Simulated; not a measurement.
# Mg2Na2Sb2, a composed functional: a self-consistent calculation at fixed positions

Program: an electronic-structure code (development build), plane waves with its own PAW datasets. The cell matches entry 9008323 of the Crystallography Open Database, at 0.999 times its volume per atom.

## Input

Lengths are in Å, energies in eV and positions fractional. Keys for the starting density, mixing and convergence are left out.

```yaml
crystal:
  lattice:
    - [4.651963, 0.0, 0.0]
    - [0.0, 4.651963, 0.0]
    - [0.0, 0.0, 7.638298]
  atoms:
    - { symbol: Mg, position: [0.0, 0.0, 0.0] }
    - { symbol: Mg, position: [0.5, 0.5, 0.0] }
    - { symbol: Na, position: [0.5, 0.0, 0.63839] }
    - { symbol: Na, position: [0.0, 0.5, 0.36161] }
    - { symbol: Sb, position: [0.5, 0.0, 0.22429] }
    - { symbol: Sb, position: [0.0, 0.5, 0.77571] }
kpoints:
  mp_grid: { grid: [2, 2, 2], shift: [0, 0, 0] }
magnetization:
  spin_polarized: false
scf:
  occupations: { method: fermi_dirac }
hamiltonian:
  pseudopotentials: { kind: paw }
  xc:
    exchange: hjs_pbesol
    correlation: pbesol
    exx: { coeff: 0.349, omega: 0.168 }
basis:
  ecutwfc: 420
```

## Result

The hybrid ran on the mesh above. Its free energy and density were then corrected to a 4×4×3 mesh, by adding the change that a PBEsol run showed between the two meshes.

- Free energy: -19685.5507 eV per cell, -3280.9251 eV per atom (its zero depends on the PAW datasets)
- Valence electrons: 68
- k-points at the start of the run: 6
- Spin: not polarised

Electrons near each atom are the smooth valence density's integral over a sphere (radii in Å: Mg 1.40, Na 1.40, Sb 1.40). The spheres may overlap, only waves up to 11 Å⁻¹ are summed, and the values aren't ionic charges.

| Atom | Electrons |
|---|---|
| Mg 1 | 8.90 |
| Mg 2 | 8.90 |
| Na 3 | 8.19 |
| Na 4 | 8.19 |
| Sb 5 | 13.24 |
| Sb 6 | 13.24 |

Long-wave Fourier components of the smooth valence density, as its integral over the cell times exp(-iG·r), in electrons:

| h k l | d, Å | Re | Im |
|---|---|---|---|
| 0 0 1 | 7.638 | 12.1 | 0.00 |
| 0 1 1 | 3.973 | 0.00 | -10.5 |
| 0 1 -1 | 3.973 | 0.00 | 10.5 |
| 1 0 1 | 3.973 | 0.00 | 10.5 |
| 1 0 -1 | 3.973 | 0.00 | -10.5 |
| 0 0 2 | 3.819 | -7.13 | 0.00 |
| 1 1 0 | 3.289 | -18.2 | 0.00 |
| 1 -1 0 | 3.289 | -18.2 | 0.00 |
| 1 1 1 | 3.021 | 19.9 | 0.00 |
| 1 1 -1 | 3.021 | 19.9 | 0.00 |
| 1 -1 1 | 3.021 | 19.9 | 0.00 |
| 1 -1 -1 | 3.021 | 19.9 | 0.00 |
| 0 1 2 | 2.952 | 0.00 | -18.7 |
| 0 1 -2 | 2.952 | 0.00 | 18.7 |

This state isn't known to be the ground state.
